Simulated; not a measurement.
# YSbNi, HSE06: a self-consistent calculation at fixed positions

Program: an electronic-structure code (development build), plane waves with its own PAW datasets. The cell is strained, with displaced atoms. It was generated, and needn't be a real material.

## Input

Lengths are in Å, energies in eV and positions fractional. Keys for the starting density, mixing and convergence are left out.

```yaml
crystal:
  lattice:
    - [-0.001673, 3.14755, 3.153344]
    - [3.14644, 0.008569, 3.143102]
    - [3.157498, 3.148366, -0.002489]
  atoms:
    - { symbol: "Y", position: [0.531297, 0.437138, 0.539688] }
    - { symbol: Sb, position: [0.007932, 0.98074, 0.007575] }
    - { symbol: Ni, position: [0.294756, 0.259444, 0.205248], spin: 2.0 }
kpoints:
  mp_grid: { grid: [3, 3, 3], shift: [0, 0, 0] }
magnetization:
  spin_polarized: true
scf:
  occupations: { method: fermi_dirac }
hamiltonian:
  pseudopotentials: { kind: paw }
  xc: hse06
basis:
  ecutwfc: 420
```

## Result

The hybrid ran on the mesh above. Its free energy and density were then corrected to a 5×5×5 mesh, by adding the change that a PBE run showed between the two meshes.

- Free energy: -16180.3400 eV per cell, -5393.4467 eV per atom (its zero depends on the PAW datasets)
- Valence electrons: 44
- k-points at the start of the run: 14
- Spin: collinear, with every site's spin moment under 0.01 μB

Electrons near each atom are the smooth valence density's integral over a sphere (radii in Å: Y 1.40, Sb 1.40, Ni 1.38). The spheres may overlap, only waves up to 11 Å⁻¹ are summed, and the values aren't ionic charges.

| Atom | Electrons |
|---|---|
| Y 1 | 9.01 |
| Sb 2 | 13.33 |
| Ni 3 | 17.95 |

Long-wave Fourier components of the smooth valence density, as the integral over the cell of the density times exp(-iG·r), in electrons:

| h k l | d, Å | Re | Im |
|---|---|---|---|
| 0 0 1 | 3.641 | 8.28 | -13.2 |
| 1 0 0 | 3.640 | -0.13 | -13.6 |
| 1 1 1 | 3.637 | 4.79 | 15.5 |
| 0 1 0 | 3.624 | 3.40 | -16.1 |
| 0 1 1 | 3.153 | 1.02 | -1.61 |
| 1 1 0 | 3.149 | 1.44 | 6.45 |
| 1 0 1 | 3.144 | 0.14 | -3.28 |
| 1 0 -1 | 2.233 | 19.7 | -5.98 |
| 1 1 2 | 2.229 | 21.0 | 1.37 |
| 2 1 1 | 2.228 | 20.7 | -4.85 |
| 1 2 1 | 2.224 | 21.2 | 0.76 |
| 1 -1 0 | 2.223 | 20.5 | -5.57 |
| 0 1 -1 | 2.222 | 20.0 | -0.69 |
| 0 1 2 | 1.904 | -1.92 | 9.17 |

This state isn't known to be the ground state.
